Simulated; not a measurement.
# Lu5O6Re, a composed functional: a self-consistent calculation at fixed positions

Program: an electronic-structure code (development build), plane waves with its own PAW datasets. The cell is a known structure type with other elements put in, then strained and with its atoms displaced. It was generated, and needn't be a real material.

## Input

Lengths are in Å, energies in eV and positions fractional. Keys for the starting density, mixing and convergence are left out.

```yaml
crystal:
  lattice:
    - [2.905661, 4.990296, -0.063711]
    - [2.759907, -4.905698, 0.030526]
    - [1.975989, 0.079972, -5.461279]
  atoms:
    - { symbol: Lu, position: [0.679505, 0.33673, 0.010104] }
    - { symbol: Lu, position: [0.325735, 0.65784, 0.978757] }
    - { symbol: Lu, position: [0.822155, 0.200161, 0.457855] }
    - { symbol: Lu, position: [0.190264, 0.842173, 0.509299] }
    - { symbol: O, position: [0.580668, 0.851902, 0.229457] }
    - { symbol: O, position: [0.105601, 0.363321, 0.761082] }
    - { symbol: O, position: [0.402726, 0.09561, 0.815216] }
    - { symbol: O, position: [0.97674, 0.676118, 0.216367] }
    - { symbol: O, position: [0.820716, 0.855931, 0.769065] }
    - { symbol: O, position: [0.275744, 0.205766, 0.181713] }
    - { symbol: Lu, position: [0.450962, 0.518708, 0.506874] }
    - { symbol: Re, position: [0.021566, 0.007158, 0.961723] }
kpoints:
  mp_grid: { grid: [4, 4, 4], shift: [0.5, 0.0, 0.0] }
magnetization:
  spin_polarized: false
scf:
  occupations: { method: fermi_dirac, width: 0.0741 }
  lower_state_search: "off"
hamiltonian:
  pseudopotentials: { kind: paw }
  xc:
    exchange: { pbe: { weight: 1.0, kappa: 0.714, mu: 0.1231 } }
    correlation: lyp
basis:
  ecutwfc: 420
```

## Result

- Free energy: -86997.7942 eV per cell, -7249.8162 eV per atom (its zero depends on the PAW datasets)
- Energy extrapolated to zero smearing: -86997.7431 eV per cell
- Valence electrons: 176
- k-points at the start of the run: 32
- Spin: not polarised

Electrons near each atom are the smooth valence density's integral over a sphere (radii in Å: Lu 1.40, O 0.95, Re 1.40). The spheres may overlap, only waves up to 11 Å⁻¹ are summed, and the values aren't ionic charges.

| Atom | Electrons |
|---|---|
| Lu 1 | 23.34 |
| Lu 2 | 23.27 |
| Lu 3 | 23.10 |
| Lu 4 | 23.19 |
| O 5 | 5.76 |
| O 6 | 5.91 |
| O 7 | 5.79 |
| O 8 | 5.72 |
| O 9 | 5.86 |
| O 10 | 5.76 |
| Lu 11 | 23.73 |
| Re 12 | 14.76 |

Long-wave Fourier components of the smooth valence density, as its integral over the cell times exp(-iG·r), in electrons:

| h k l | d, Å | Re | Im |
|---|---|---|---|
| 0 0 1 | 5.449 | -2.14 | 1.01 |
| 1 -1 0 | 4.946 | -13.3 | 5.30 |
| 1 0 0 | 4.725 | -8.56 | -11.8 |
| 0 1 0 | 4.641 | -7.35 | 0.21 |
| 1 0 1 | 4.306 | 5.03 | 5.68 |
| 0 1 1 | 4.190 | -8.41 | -1.67 |
| 1 -1 1 | 3.696 | -4.40 | -1.53 |
| 1 -1 -1 | 3.629 | 0.29 | -14.5 |
| 1 0 -1 | 3.116 | -13.7 | 2.20 |
| 0 1 -1 | 3.112 | -3.20 | -3.98 |
| 2 -1 0 | 2.829 | -5.67 | -16.3 |
| 1 1 1 | 2.800 | -15.2 | 2.20 |
| 1 -2 0 | 2.775 | -0.41 | -18.2 |
| 1 0 2 | 2.769 | -18.1 | -2.28 |

This state isn't known to be the ground state.
